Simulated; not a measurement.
# Ru3B2Ce, r2SCAN: a self-consistent calculation at fixed positions

Program: an electronic-structure code (development build), plane waves with its own PAW datasets. The cell is strained, with displaced atoms. It was generated, and needn't be a real material.

## Input

Lengths are in Å, energies in eV and positions fractional. Keys for the starting density, mixing and convergence are left out.

```yaml
crystal:
  lattice:
    - [5.41105591, -0.00902558, -0.04166882]
    - [-2.71334433, 4.69648355, 0.03981729]
    - [-0.02254956, 0.01186202, 2.95910964]
  atoms:
    - { symbol: Ru, position: [0.49495884, 0.98841781, 0.53106768] }
    - { symbol: Ru, position: [0.49211225, 0.50528378, 0.50341814] }
    - { symbol: Ru, position: [0.0055527, 0.51151144, 0.49888384] }
    - { symbol: B, position: [0.33467601, 0.66278748, 0.9945588] }
    - { symbol: B, position: [0.67823809, 0.33553646, 0.98803407] }
    - { symbol: Ce, position: [0.00822121, 0.00110374, 0.01649587] }
kpoints:
  mp_grid: { grid: [4, 4, 6], shift: [0.0, 0.0, 0.0] }
magnetization:
  spin_polarized: false
scf:
  occupations: { method: tetrahedron }
  lower_state_search: standard
hamiltonian:
  pseudopotentials: { kind: paw }
  xc: r2scan
basis:
  ecutwfc: 500
```

## Result

- Free energy: -24577.7619 eV per cell, -4096.2936 eV per atom (its zero depends on the PAW datasets)
- Valence electrons: 66
- k-points at the start of the run: 52
- Spin: not polarised

Electrons near each atom are the smooth valence density's integral over a sphere (radii in Å: Ru 1.40, B 1.15, Ce 1.40). The spheres may overlap, only waves up to 11 Å⁻¹ are summed, and the values aren't ionic charges.

| Atom | Electrons |
|---|---|
| Ru 1 | 15.74 |
| Ru 2 | 15.74 |
| Ru 3 | 15.78 |
| B 4 | 3.50 |
| B 5 | 3.22 |
| Ce 6 | 9.55 |

Long-wave Fourier components of the smooth valence density, as its integral over the cell times exp(-iG·r), in electrons:

| h k l | d, Å | Re | Im |
|---|---|---|---|
| 1 -1 0 | 4.694 | -7.29 | 0.87 |
| 0 1 0 | 4.692 | -7.28 | 2.24 |
| 1 0 0 | 4.681 | -7.08 | -1.83 |
| 0 0 1 | 2.959 | -21.3 | 1.72 |
| 1 -2 0 | 2.712 | -2.83 | 0.66 |
| 2 -1 0 | 2.705 | -2.84 | -1.85 |
| 1 1 0 | 2.704 | -2.81 | -0.15 |
| 1 -1 -1 | 2.523 | 10.1 | 0.98 |
| 0 1 1 | 2.512 | 10.1 | -0.37 |
| 1 0 -1 | 2.511 | 9.99 | 2.99 |
| 0 1 -1 | 2.494 | 10.2 | -2.48 |
| 1 0 1 | 2.491 | 9.86 | -1.37 |
| 1 -1 1 | 2.484 | 9.71 | -2.46 |
| 2 -2 0 | 2.347 | 23.5 | 1.00 |

This state isn't known to be the ground state.
